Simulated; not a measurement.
# O3BaZr, a composed functional: a self-consistent calculation at fixed positions

Program: an electronic-structure code (development build), plane waves with its own PAW datasets. The cell is strained, with displaced atoms. It was generated, and needn't be a real material.

## Input

Lengths are in Å, energies in eV and positions fractional. Keys for the starting density, mixing and convergence are left out.

```yaml
crystal:
  lattice:
    - [4.158643, 0.00522, -0.015421]
    - [0.00522, 4.249836, 0.014213]
    - [-0.015421, 0.014213, 4.192587]
  atoms:
    - { symbol: O, position: [0.024662, 0.522076, 0.481735] }
    - { symbol: O, position: [0.486151, 0.000549, 0.51269] }
    - { symbol: O, position: [0.487582, 0.477441, 0.988143] }
    - { symbol: Ba, position: [0.993078, 0.019706, 0.01314] }
    - { symbol: Zr, position: [0.52711, 0.51248, 0.478143] }
kpoints:
  mp_grid: { grid: [4, 4, 4], shift: [0.0, 0.0, 0.0] }
magnetization:
  spin_polarized: false
scf:
  occupations: { method: tetrahedron }
  lower_state_search: "off"
hamiltonian:
  pseudopotentials: { kind: paw }
  xc: { exchange: rpbe, correlation: none }
basis:
  ecutwfc: 420
```

## Result

- Free energy: -11704.4293 eV per cell, -2340.8859 eV per atom (its zero depends on the PAW datasets)
- Valence electrons: 40
- k-points at the start of the run: 36
- Spin: not polarised

Electrons near each atom are the smooth valence density's integral over a sphere (radii in Å: O 0.95, Ba 1.40, Zr 1.40). The spheres may overlap, only waves up to 11 Å⁻¹ are summed, and the values aren't ionic charges.

| Atom | Electrons |
|---|---|
| O 1 | 5.77 |
| O 2 | 5.73 |
| O 3 | 5.75 |
| Ba 4 | 7.39 |
| Zr 5 | 10.40 |

Long-wave Fourier components of the smooth valence density, as its integral over the cell times exp(-iG·r), in electrons:

| h k l | d, Å | Re | Im |
|---|---|---|---|
| 0 1 0 | 4.250 | -7.65 | -0.10 |
| 0 0 1 | 4.192 | -7.62 | -1.33 |
| 1 0 0 | 4.159 | -7.63 | -0.14 |
| 0 1 1 | 2.995 | 4.73 | -1.07 |
| 1 1 0 | 2.976 | 4.54 | 0.23 |
| 0 1 -1 | 2.974 | 4.37 | -3.21 |
| 1 -1 0 | 2.969 | 4.54 | -0.60 |
| 1 0 -1 | 2.963 | 4.38 | 0.62 |
| 1 0 1 | 2.942 | 4.57 | -0.80 |
| 1 -1 -1 | 2.434 | 9.19 | 1.17 |
| 1 1 -1 | 2.427 | 9.15 | 1.36 |
| 1 1 1 | 2.426 | 9.00 | 0.62 |
| 1 -1 1 | 2.411 | 9.11 | 0.43 |
| 0 2 0 | 2.125 | 14.5 | -0.86 |

This state isn't known to be the ground state.
